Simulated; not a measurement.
# Nb2S2Sb2, a composed functional: a self-consistent calculation at fixed positions

Program: an electronic-structure code (development build), plane waves with its own PAW datasets. The cell is a known structure type with other elements put in, at an estimated volume. It was generated, and needn't be a real material.

## Input

Lengths are in Å, energies in eV and positions fractional. Keys for the starting density, mixing and convergence are left out.

```yaml
crystal:
  lattice:
    - [3.969139, 0.0, 0.0]
    - [0.0, 3.969139, 0.0]
    - [0.0, 0.0, 8.256912]
  atoms:
    - { symbol: Nb, position: [0.0, 0.0, 0.0] }
    - { symbol: Nb, position: [0.5, 0.5, 0.0] }
    - { symbol: S, position: [0.5, 0.0, 0.6315] }
    - { symbol: S, position: [0.0, 0.5, 0.3685] }
    - { symbol: Sb, position: [0.5, 0.0, 0.2885] }
    - { symbol: Sb, position: [0.0, 0.5, 0.7115] }
kpoints:
  mp_grid: { grid: [5, 5, 2], shift: [0.0, 0.0, 0.5] }
magnetization:
  spin_polarized: false
scf:
  occupations: { method: fermi_dirac }
  lower_state_search: "off"
hamiltonian:
  pseudopotentials: { kind: paw }
  xc: { exchange: b88, correlation: lda }
basis:
  ecutwfc: 420
```

## Result

- Free energy: -24192.9302 eV per cell, -4032.1550 eV per atom (its zero depends on the PAW datasets)
- Energy extrapolated to zero smearing: -24192.8022 eV per cell
- Valence electrons: 68
- k-points at the start of the run: 6
- Spin: not polarised

Electrons near each atom are the smooth valence density's integral over a sphere (radii in Å: Nb 1.40, S 1.32, Sb 1.40). The spheres may overlap, only waves up to 11 Å⁻¹ are summed, and the values aren't ionic charges.

| Atom | Electrons |
|---|---|
| Nb 1 | 11.41 |
| Nb 2 | 11.41 |
| S 3 | 5.22 |
| S 4 | 5.22 |
| Sb 5 | 13.04 |
| Sb 6 | 13.04 |

Long-wave Fourier components of the smooth valence density, as its integral over the cell times exp(-iG·r), in electrons:

| h k l | d, Å | Re | Im |
|---|---|---|---|
| 0 0 1 | 8.257 | 9.67 | 0.00 |
| 0 0 2 | 4.128 | -1.91 | 0.00 |
| 0 1 1 | 3.577 | 0.00 | -14.6 |
| 0 1 -1 | 3.577 | 0.00 | 14.6 |
| 1 0 1 | 3.577 | 0.00 | 14.6 |
| 1 0 -1 | 3.577 | 0.00 | -14.6 |
| 0 1 2 | 2.861 | 0.00 | 3.01 |
| 0 1 -2 | 2.861 | 0.00 | -3.01 |
| 1 0 2 | 2.861 | 0.00 | -3.01 |
| 1 0 -2 | 2.861 | 0.00 | 3.01 |
| 1 1 0 | 2.807 | -9.04 | 0.00 |
| 1 -1 0 | 2.807 | -9.04 | 0.00 |
| 0 0 3 | 2.752 | 27.0 | 0.00 |
| 1 1 1 | 2.657 | 18.3 | 0.00 |

This state isn't known to be the ground state.
